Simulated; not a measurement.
# Fe2C4K2, LDA +U: a self-consistent calculation at fixed positions

Program: an electronic-structure code (development build), plane waves with its own PAW datasets. The cell is a known structure type with other elements put in, at an estimated volume. It was generated, and needn't be a real material.

## Input

Lengths are in Å, energies in eV and positions fractional. Keys for the starting density, mixing and convergence are left out.

```yaml
crystal:
  lattice:
    - [4.6850962, 0.0, 0.0]
    - [0.0, 4.6850962, 0.0]
    - [0.0, 0.0, 7.87934688]
  atoms:
    - { symbol: Fe, position: [0.5, 0.5, 0.0], spin: 4, spin_axis: [-0.20729, -0.73561, 0.64491] }
    - { symbol: Fe, position: [0.5, 0.5, 0.5], spin: 4, spin_axis: [-0.05006, -0.82274, 0.56621] }
    - { symbol: C, position: [0.1219, 0.5, 0.5] }
    - { symbol: C, position: [0.5, 0.1219, 0.0] }
    - { symbol: C, position: [0.8781, 0.5, 0.5] }
    - { symbol: C, position: [0.5, 0.8781, 0.0] }
    - { symbol: K, position: [0.0, 0.0, 0.25] }
    - { symbol: K, position: [0.0, 0.0, 0.75] }
kpoints:
  mp_grid: { grid: [4, 4, 3], shift: [0.5, 0.5, 0.5] }
magnetization:
  noncollinear: true
  spin_orbit: false
scf:
  occupations: { method: gaussian, width: 0.0198 }
hamiltonian:
  pseudopotentials: { kind: paw }
  xc: lda
  hubbard:
    projectors: all-electron-ortho-atomic
    sites: [{ species: Fe, l: d, u: 5.28, j: 0.97 }]
basis:
  ecutwfc: 420
```

## Result

- Free energy: -12792.5400 eV per cell, -1599.0675 eV per atom (its zero depends on the PAW datasets)
- Energy extrapolated to zero smearing: -12792.5400 eV per cell
- Valence electrons: 66
- k-points at the start of the run: 24
- Spin: spinor wavefunctions
- Total spin moment of the cell: about (-0.7, -4.5, 3.5) μB

Electrons near each atom are the smooth valence density's integral over a sphere (radii in Å: Fe 1.40, C 1.06, K 1.40). The spheres may overlap, only waves up to 11 Å⁻¹ are summed, and the values aren't ionic charges. The spin moments are the program's own, under a smooth weight round each atom that overlaps its neighbours', so an atom can show some of a neighbour's spin and they needn't add up to the total.

| Atom | Electrons | Spin moment (x, y, z), μB |
|---|---|---|
| Fe 1 | 16.15 | -0.45, -1.87, 1.58 |
| Fe 2 | 16.15 | -0.19, -2.02, 1.45 |
| C 3 | 4.72 | -0.02, -0.23, 0.17 |
| C 4 | 4.72 | -0.05, -0.22, 0.18 |
| C 5 | 4.72 | -0.02, -0.23, 0.17 |
| C 6 | 4.72 | -0.05, -0.22, 0.18 |
| K 7 | 7.82 | 0.00, 0.00, 0.00 |
| K 8 | 7.82 | 0.00, 0.00, 0.00 |

Eigenvalues of the Hubbard occupation matrices (spin and orbital together):

- Fe 1 3d: 0.00 0.03 0.04 0.78 0.84 0.95 0.96 0.98 0.99 1.00
- Fe 2 3d: 0.00 0.03 0.04 0.78 0.84 0.95 0.96 0.98 0.99 1.00

Long-wave Fourier components of the smooth valence density, as its integral over the cell times exp(-iG·r), in electrons:

| h k l | d, Å | Re | Im |
|---|---|---|---|
| 0 1 0 | 4.685 | -15.8 | 0.00 |
| 1 0 0 | 4.685 | -15.8 | 0.00 |
| 0 1 1 | 4.027 | 10.5 | 0.00 |
| 0 1 -1 | 4.027 | 10.5 | 0.00 |
| 1 0 1 | 4.027 | -10.5 | 0.00 |
| 1 0 -1 | 4.027 | -10.5 | 0.00 |
| 0 0 2 | 3.940 | 25.5 | 0.00 |
| 1 1 0 | 3.313 | 27.4 | 0.00 |
| 1 -1 0 | 3.313 | 27.4 | 0.00 |
| 0 1 2 | 3.015 | -34.3 | 0.00 |
| 0 1 -2 | 3.015 | -34.3 | 0.00 |
| 1 0 2 | 3.015 | -34.3 | 0.00 |
| 1 0 -2 | 3.015 | -34.3 | 0.00 |
| 1 1 2 | 2.536 | 6.48 | 0.00 |

This state isn't known to be the ground state.
